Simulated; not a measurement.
# O6NiSr2Mo, PBEsol: a self-consistent calculation at fixed positions

Program: an electronic-structure code (development build), plane waves with its own PAW datasets. The cell matches entry 1541624 of the Crystallography Open Database, at 0.962 times its volume per atom.

## Input

Lengths are in Å, energies in eV and positions fractional. Keys for the starting density, mixing and convergence are left out.

```yaml
crystal:
  lattice:
    - [0.0, 3.88846069, 3.88846069]
    - [3.88846069, 0.0, 3.88846069]
    - [3.88846069, 3.88846069, 0.0]
  atoms:
    - { symbol: O, position: [0.75, 0.25, 0.25] }
    - { symbol: O, position: [0.25, 0.75, 0.25] }
    - { symbol: O, position: [0.25, 0.75, 0.75] }
    - { symbol: O, position: [0.75, 0.25, 0.75] }
    - { symbol: O, position: [0.25, 0.25, 0.75] }
    - { symbol: O, position: [0.75, 0.75, 0.25] }
    - { symbol: Ni, position: [0.5, 0.5, 0.5] }
    - { symbol: Sr, position: [0.25, 0.25, 0.25] }
    - { symbol: Sr, position: [0.75, 0.75, 0.75] }
    - { symbol: Mo, position: [0.0, 0.0, 0.0] }
kpoints:
  mp_grid: { grid: [4, 4, 4], shift: [0.0, 0.0, 0.0] }
magnetization:
  spin_polarized: false
scf:
  occupations: { method: fermi_dirac, width: 0.0881 }
hamiltonian:
  pseudopotentials: { kind: paw }
  xc: pbesol
basis:
  ecutwfc: 420
```

## Result

- Free energy: -21058.8920 eV per cell, -2105.8892 eV per atom (its zero depends on the PAW datasets)
- Energy extrapolated to zero smearing: -21058.8289 eV per cell
- Valence electrons: 88
- k-points at the start of the run: 8
- Spin: not polarised

Electrons near each atom are the smooth valence density's integral over a sphere (radii in Å: O 0.95, Ni 1.38, Sr 1.40, Mo 1.40). The spheres may overlap, only waves up to 11 Å⁻¹ are summed, and the values aren't ionic charges.

| Atom | Electrons |
|---|---|
| O 1 | 5.70 |
| O 2 | 5.70 |
| O 3 | 5.70 |
| O 4 | 5.70 |
| O 5 | 5.70 |
| O 6 | 5.70 |
| Ni 7 | 18.53 |
| Sr 8 | 8.05 |
| Sr 9 | 8.05 |
| Mo 10 | 13.65 |

Long-wave Fourier components of the smooth valence density, as its integral over the cell times exp(-iG·r), in electrons:

| h k l | d, Å | Re | Im |
|---|---|---|---|
| 0 0 1 | 4.490 | -5.33 | 0.00 |
| 0 1 0 | 4.490 | -5.33 | 0.00 |
| 1 0 0 | 4.490 | -5.33 | 0.00 |
| 1 1 1 | 4.490 | -5.33 | 0.00 |
| 0 1 1 | 3.889 | 22.4 | 0.00 |
| 1 0 1 | 3.889 | 22.4 | 0.00 |
| 1 1 0 | 3.889 | 22.4 | 0.00 |
| 1 2 1 | 2.750 | 19.6 | 0.00 |
| 2 1 1 | 2.750 | 19.6 | 0.00 |
| 0 1 -1 | 2.750 | 19.6 | 0.00 |
| 1 0 -1 | 2.750 | 19.6 | 0.00 |
| 1 1 2 | 2.750 | 19.6 | 0.00 |
| 1 -1 0 | 2.750 | 19.6 | 0.00 |
| 0 1 2 | 2.345 | -6.21 | 0.00 |

This state isn't known to be the ground state.
